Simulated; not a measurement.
# Zn12Zr, a composed functional: a self-consistent calculation at fixed positions

Program: an electronic-structure code (development build), plane waves with its own PAW datasets. The cell is a known structure type with other elements put in, at an estimated volume. It was generated, and needn't be a real material.

## Input

Lengths are in Å, energies in eV and positions fractional. Keys for the starting density, mixing and convergence are left out.

```yaml
crystal:
  lattice:
    - [0.0, 0.0, 5.104905]
    - [4.37691, -4.37691, 2.552453]
    - [4.37691, 4.37691, -2.552453]
  atoms:
    - { symbol: Zn, position: [0.5, 0.0, 0.5] }
    - { symbol: Zn, position: [0.5, 0.5, 0.0] }
    - { symbol: Zn, position: [0.0, 0.0, 0.5] }
    - { symbol: Zn, position: [0.0, 0.5, 0.0] }
    - { symbol: Zr, position: [0.0, 0.0, 0.0] }
    - { symbol: Zn, position: [0.0, 0.361, 0.361] }
    - { symbol: Zn, position: [0.361, 0.639, 0.361] }
    - { symbol: Zn, position: [0.0, 0.639, 0.639] }
    - { symbol: Zn, position: [0.639, 0.361, 0.639] }
    - { symbol: Zn, position: [0.5, 0.777, 0.777] }
    - { symbol: Zn, position: [0.277, 0.223, 0.777] }
    - { symbol: Zn, position: [0.5, 0.223, 0.223] }
    - { symbol: Zn, position: [0.723, 0.777, 0.223] }
kpoints:
  mp_grid: { grid: [4, 3, 3], shift: [0.5, 0.5, 0.5] }
magnetization:
  spin_polarized: false
scf:
  occupations: { method: cold, width: 0.0385 }
  lower_state_search: "off"
hamiltonian:
  pseudopotentials: { kind: paw }
  xc: { exchange: r2scan, correlation: pbe }
basis:
  ecutwfc: 500
```

## Result

- Free energy: -44097.0373 eV per cell, -3392.0798 eV per atom (its zero depends on the PAW datasets)
- Energy extrapolated to zero smearing: -44097.0364 eV per cell
- Valence electrons: 156
- k-points at the start of the run: 12
- Spin: not polarised

Electrons near each atom are the smooth valence density's integral over a sphere (radii in Å: Zn 1.40, Zr 1.40). The spheres may overlap, only waves up to 11 Å⁻¹ are summed, and the values aren't ionic charges.

| Atom | Electrons |
|---|---|
| Zn 1 | 11.58 |
| Zn 2 | 11.58 |
| Zn 3 | 11.58 |
| Zn 4 | 11.58 |
| Zr 5 | 9.83 |
| Zn 6 | 11.35 |
| Zn 7 | 11.36 |
| Zn 8 | 11.35 |
| Zn 9 | 11.36 |
| Zn 10 | 11.46 |
| Zn 11 | 11.45 |
| Zn 12 | 11.46 |
| Zn 13 | 11.45 |

Long-wave Fourier components of the smooth valence density, as its integral over the cell times exp(-iG·r), in electrons:

| h k l | d, Å | Re | Im |
|---|---|---|---|
| 0 1 0 | 6.190 | -10.7 | 0.00 |
| 0 0 1 | 6.190 | -10.7 | 0.00 |
| 1 0 0 | 4.410 | -7.94 | 0.00 |
| 1 1 0 | 4.410 | -7.92 | 0.00 |
| 1 0 -1 | 4.410 | -7.92 | 0.00 |
| 1 1 -1 | 4.410 | -7.95 | 0.00 |
| 0 1 1 | 4.377 | -14.0 | 0.00 |
| 0 1 -1 | 4.377 | -14.0 | 0.00 |
| 1 1 1 | 3.107 | 5.27 | 0.00 |
| 1 2 0 | 3.107 | 5.27 | 0.00 |
| 1 -1 -1 | 3.107 | 5.27 | 0.00 |
| 1 0 1 | 3.107 | 5.29 | 0.00 |
| 1 0 -2 | 3.107 | 5.27 | 0.00 |
| 1 1 -2 | 3.107 | 5.29 | 0.00 |

This state isn't known to be the ground state.
